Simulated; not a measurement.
# Na2O8Os2N4, r2SCAN: a self-consistent calculation at fixed positions

Program: an electronic-structure code (development build), plane waves with its own PAW datasets. The cell is a known structure type with other elements put in, at an estimated volume. It was generated, and needn't be a real material.

## Input

Lengths are in Å, energies in eV and positions fractional. Keys for the starting density, mixing and convergence are left out.

```yaml
crystal:
  lattice:
    - [-3.921039, 5.312456, 0.0]
    - [3.921039, 0.0, 5.379846]
    - [3.921039, 5.312456, 0.0]
  atoms:
    - { symbol: Na, position: [0.504, 0.0, 0.504] }
    - { symbol: Na, position: [0.754, 0.5, 0.754] }
    - { symbol: O, position: [0.3354, 0.18, 0.0734] }
    - { symbol: O, position: [0.4054, 0.32, 0.5034] }
    - { symbol: O, position: [0.5034, 0.68, 0.4054] }
    - { symbol: O, position: [0.0734, 0.82, 0.3354] }
    - { symbol: Os, position: [0.0, 0.0, 0.0] }
    - { symbol: Os, position: [0.25, 0.5, 0.25] }
    - { symbol: O, position: [0.7851, 0.1862, 0.6869] }
    - { symbol: O, position: [0.8489, 0.3138, 0.1231] }
    - { symbol: O, position: [0.1231, 0.6862, 0.8489] }
    - { symbol: O, position: [0.6869, 0.8138, 0.7851] }
    - { symbol: "N", position: [0.2701, 0.0, 0.2701] }
    - { symbol: "N", position: [0.5201, 0.5, 0.5201] }
    - { symbol: "N", position: [0.79, 0.0, 0.79] }
    - { symbol: "N", position: [0.04, 0.5, 0.04] }
kpoints:
  mp_grid: { grid: [4, 4, 4], shift: [0.0, 0.0, 0.0] }
magnetization:
  spin_polarized: false
scf:
  occupations: { method: fermi_dirac, width: 0.1033 }
  lower_state_search: "off"
hamiltonian:
  pseudopotentials: { kind: paw }
  xc: r2scan
basis:
  ecutwfc: 500
```

## Result

- Free energy: -31835.3559 eV per cell, -1989.7097 eV per atom (its zero depends on the PAW datasets)
- Energy extrapolated to zero smearing: -31835.0334 eV per cell
- Valence electrons: 118
- k-points at the start of the run: 18
- Spin: not polarised

Electrons near each atom are the smooth valence density's integral over a sphere (radii in Å: Na 1.40, O 0.95, Os 1.40, N 1.02). The spheres may overlap, only waves up to 11 Å⁻¹ are summed, and the values aren't ionic charges.

| Atom | Electrons |
|---|---|
| Na 1 | 8.31 |
| Na 2 | 8.31 |
| O 3 | 6.00 |
| O 4 | 6.00 |
| O 5 | 6.00 |
| O 6 | 6.00 |
| Os 7 | 14.29 |
| Os 8 | 14.29 |
| O 9 | 6.08 |
| O 10 | 6.08 |
| O 11 | 6.08 |
| O 12 | 6.08 |
| N 13 | 6.16 |
| N 14 | 6.16 |
| N 15 | 6.43 |
| N 16 | 6.43 |

Long-wave Fourier components of the smooth valence density, as its integral over the cell times exp(-iG·r), in electrons:

| h k l | d, Å | Re | Im |
|---|---|---|---|
| 0 0 1 | 5.443 | 4.11 | -4.69 |
| 0 1 1 | 5.443 | 4.69 | 4.11 |
| 1 0 0 | 5.443 | 4.11 | -4.69 |
| 1 -1 0 | 5.443 | 4.69 | 4.11 |
| 1 -1 1 | 3.780 | 8.72 | -0.92 |
| 1 1 1 | 3.780 | 8.72 | -0.92 |
| 1 0 -1 | 3.169 | 58.3 | 0.00 |
| 1 -2 -1 | 3.169 | 58.3 | 0.00 |
| 0 1 2 | 3.155 | -7.41 | -6.79 |
| 2 -1 0 | 3.155 | -7.41 | -6.79 |
| 0 1 -1 | 3.118 | 7.03 | -7.82 |
| 0 2 1 | 3.118 | 7.82 | -7.03 |
| 1 1 0 | 3.118 | 7.03 | 7.82 |
| 1 -2 0 | 3.118 | 7.82 | -7.03 |

This state isn't known to be the ground state.
